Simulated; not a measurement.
# TiTe, r2SCAN: a self-consistent calculation at fixed positions

Program: an electronic-structure code (development build), plane waves with its own PAW datasets. The cell is a known structure type with other elements put in, at an estimated volume. It was generated, and needn't be a real material.

## Input

Lengths are in Å, energies in eV and positions fractional. Keys for the starting density, mixing and convergence are left out.

```yaml
crystal:
  lattice:
    - [0.0, 2.93989118, 2.93989118]
    - [2.93989118, 0.0, 2.93989118]
    - [2.93989118, 2.93989118, 0.0]
  atoms:
    - { symbol: Ti, position: [0.0, 0.0, 0.0], spin: 2.0 }
    - { symbol: Te, position: [0.5, 0.5, 0.5] }
kpoints:
  mp_grid: { grid: [5, 5, 5], shift: [0.0, 0.0, 0.0] }
magnetization:
  spin_polarized: true
scf:
  occupations: { method: fermi_dirac, width: 0.0377 }
hamiltonian:
  pseudopotentials: { kind: paw }
  xc: r2scan
basis:
  ecutwfc: 500
```

## Result

- Free energy: -9500.3724 eV per cell, -4750.1862 eV per atom (its zero depends on the PAW datasets)
- Energy extrapolated to zero smearing: -9500.3705 eV per cell
- Valence electrons: 28
- k-points at the start of the run: 63 (the crystal's symmetry wasn't imposed)
- Spin: collinear
- Total spin moment of the cell: about 1.9 μB

Electrons near each atom are the smooth valence density's integral over a sphere (radii in Å: Ti 1.40, Te 1.40). The spheres may overlap, only waves up to 11 Å⁻¹ are summed, and the values aren't ionic charges. The spin moments are the program's own, from other spheres that don't overlap.

| Atom | Electrons | Spin moment, μB |
|---|---|---|
| Ti 1 | 10.63 | 1.62 |
| Te 2 | 14.29 | -0.03 |

Long-wave Fourier components of the smooth valence density, as its integral over the cell times exp(-iG·r), in electrons:

| h k l | d, Å | Re | Im |
|---|---|---|---|
| 0 0 1 | 3.395 | -2.46 | 0.00 |
| 0 1 0 | 3.395 | -2.44 | 0.00 |
| 1 0 0 | 3.395 | -2.46 | 0.00 |
| 1 1 1 | 3.395 | -2.46 | 0.00 |
| 0 1 1 | 2.940 | 16.4 | 0.00 |
| 1 0 1 | 2.940 | 16.4 | 0.00 |
| 1 1 0 | 2.940 | 16.4 | 0.00 |
| 0 1 -1 | 2.079 | 11.5 | 0.00 |
| 1 0 -1 | 2.079 | 11.4 | 0.00 |
| 1 1 2 | 2.079 | 11.4 | 0.00 |
| 1 2 1 | 2.079 | 11.5 | 0.00 |
| 1 -1 0 | 2.079 | 11.5 | 0.00 |
| 2 1 1 | 2.079 | 11.4 | 0.00 |
| 0 1 2 | 1.773 | -0.91 | 0.00 |

This state isn't known to be the ground state.
